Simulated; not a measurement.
# P2Ag2K4, a composed functional: a self-consistent calculation at fixed positions

Program: an electronic-structure code (development build), plane waves with its own PAW datasets. The cell is strained, with displaced atoms. It was generated, and needn't be a real material.

## Input

Lengths are in Å, energies in eV and positions fractional. Keys for the starting density, mixing and convergence are left out.

```yaml
crystal:
  lattice:
    - [4.719001, 3.715281, 0.008609]
    - [4.732924, -3.733038, -0.10017]
    - [0.055647, -0.08432, -5.813239]
  atoms:
    - { symbol: P, position: [0.265383, 0.775691, 0.745733] }
    - { symbol: P, position: [0.7348, 0.251688, 0.236639] }
    - { symbol: Ag, position: [0.536559, 0.506652, 0.972412] }
    - { symbol: Ag, position: [0.466991, 0.469367, 0.478251] }
    - { symbol: K, position: [0.699312, 0.941006, 0.736357] }
    - { symbol: K, position: [0.309082, 0.997166, 0.279299] }
    - { symbol: K, position: [0.934313, 0.710183, 0.21695] }
    - { symbol: K, position: [0.03529, 0.328213, 0.733622] }
kpoints:
  mp_grid: { grid: [2, 2, 2], shift: [0, 0, 0] }
magnetization:
  spin_polarized: false
scf:
  occupations: { method: fermi_dirac }
hamiltonian:
  pseudopotentials: { kind: paw }
  xc: { preset: r2scan0, exx: 0.392 }
basis:
  ecutwfc: 500
```

## Result

The hybrid ran on the mesh above. Its free energy and density were then corrected to a 3×3×3 mesh, by adding the change that an r2SCAN run showed between the two meshes.

- Free energy: -22895.9612 eV per cell, -2861.9952 eV per atom (its zero depends on the PAW datasets)
- Valence electrons: 84
- k-points at the start of the run: 8
- Spin: not polarised

Electrons near each atom are the smooth valence density's integral over a sphere (radii in Å: P 1.39, Ag 1.40, K 1.40). The spheres may overlap, only waves up to 11 Å⁻¹ are summed, and the values aren't ionic charges.

| Atom | Electrons |
|---|---|
| P 1 | 4.57 |
| P 2 | 4.72 |
| Ag 3 | 18.38 |
| Ag 4 | 18.25 |
| K 5 | 7.88 |
| K 6 | 7.89 |
| K 7 | 7.87 |
| K 8 | 7.86 |

Long-wave Fourier components of the smooth valence density, as the integral over the cell of the density times exp(-iG·r), in electrons:

| h k l | d, Å | Re | Im |
|---|---|---|---|
| 0 1 0 | 5.858 | -23.9 | 0.88 |
| 1 0 0 | 5.839 | -24.8 | 1.79 |
| 0 0 1 | 5.811 | -1.08 | 0.87 |
| 1 1 0 | 4.725 | 21.9 | 0.39 |
| 0 1 1 | 4.199 | 0.65 | 3.00 |
| 1 0 -1 | 4.141 | 3.96 | 7.90 |
| 1 0 1 | 4.096 | -1.40 | 8.30 |
| 0 1 -1 | 4.056 | -4.48 | 6.59 |
| 1 -1 0 | 3.723 | 20.4 | -2.68 |
| 1 1 1 | 3.701 | 2.33 | -8.75 |
| 1 1 -1 | 3.632 | -0.34 | -5.71 |
| 1 -1 -1 | 3.177 | 20.1 | -4.21 |
| 1 -1 1 | 3.094 | -19.1 | -3.32 |
| 0 2 0 | 2.929 | 22.2 | 9.44 |

This state isn't known to be the ground state.
